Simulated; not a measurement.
# HoS2RbSe, PBE: a self-consistent calculation at fixed positions

Program: an electronic-structure code (development build), plane waves with its own PAW datasets. The cell is a crystal's, with a point defect. It was generated, and needn't be a real material.

## Input

Lengths are in Å, energies in eV and positions fractional. Keys for the starting density, mixing and convergence are left out.

```yaml
crystal:
  lattice:
    - [2.255579, 3.871255, 0.096052]
    - [-2.119828, 3.792879, 0.063915]
    - [0.015366, -2.380505, 8.594612]
  atoms:
    - { symbol: Ho, position: [0.46362, 0.530067, 0.499316] }
    - { symbol: S, position: [0.233248, 0.27724, 0.711818] }
    - { symbol: S, position: [0.815713, 0.780228, 0.307302] }
    - { symbol: Rb, position: [0.008419, 0.03671, 0.0408] }
    - { symbol: Se, position: [0.964136, 0.230784, 0.352664] }
kpoints:
  mp_grid: { grid: [5, 5, 2], shift: [0.5, 0.5, 0.5] }
magnetization:
  spin_polarized: false
scf:
  occupations: { method: fermi_dirac }
  lower_state_search: "off"
hamiltonian:
  pseudopotentials: { kind: paw }
  xc: pbe
basis:
  ecutwfc: 420
```

## Result

- Free energy: -21860.7302 eV per cell, -4372.1460 eV per atom (its zero depends on the PAW datasets)
- Energy extrapolated to zero smearing: -21860.3898 eV per cell
- Valence electrons: 58
- k-points at the start of the run: 25
- Spin: not polarised

Electrons near each atom are the smooth valence density's integral over a sphere (radii in Å: Ho 1.40, S 1.32, Rb 1.40, Se 1.40). The spheres may overlap, only waves up to 11 Å⁻¹ are summed, and the values aren't ionic charges.

| Atom | Electrons |
|---|---|
| Ho 1 | 19.00 |
| S 2 | 5.15 |
| S 3 | 5.52 |
| Rb 4 | 7.51 |
| Se 5 | 15.53 |

Long-wave Fourier components of the smooth valence density, as its integral over the cell times exp(-iG·r), in electrons:

| h k l | d, Å | Re | Im |
|---|---|---|---|
| 0 0 1 | 8.642 | -24.3 | -13.8 |
| 0 0 2 | 4.321 | 11.0 | 10.6 |
| 1 0 0 | 3.832 | 4.22 | -1.42 |
| 1 1 -1 | 3.765 | -3.09 | 9.68 |
| 1 1 0 | 3.712 | 18.0 | -10.2 |
| 0 1 0 | 3.707 | -8.39 | -10.6 |
| 1 0 -1 | 3.664 | 3.69 | 12.9 |
| 0 1 -1 | 3.586 | 22.1 | 6.46 |
| 1 0 1 | 3.362 | 19.3 | -9.82 |
| 0 1 1 | 3.252 | 13.8 | -0.33 |
| 1 1 -2 | 3.239 | 12.8 | -0.57 |
| 1 1 1 | 3.141 | -18.2 | -0.80 |
| 1 0 -2 | 3.048 | -8.40 | -12.0 |
| 0 1 -2 | 3.022 | -17.3 | 5.44 |

This state isn't known to be the ground state.
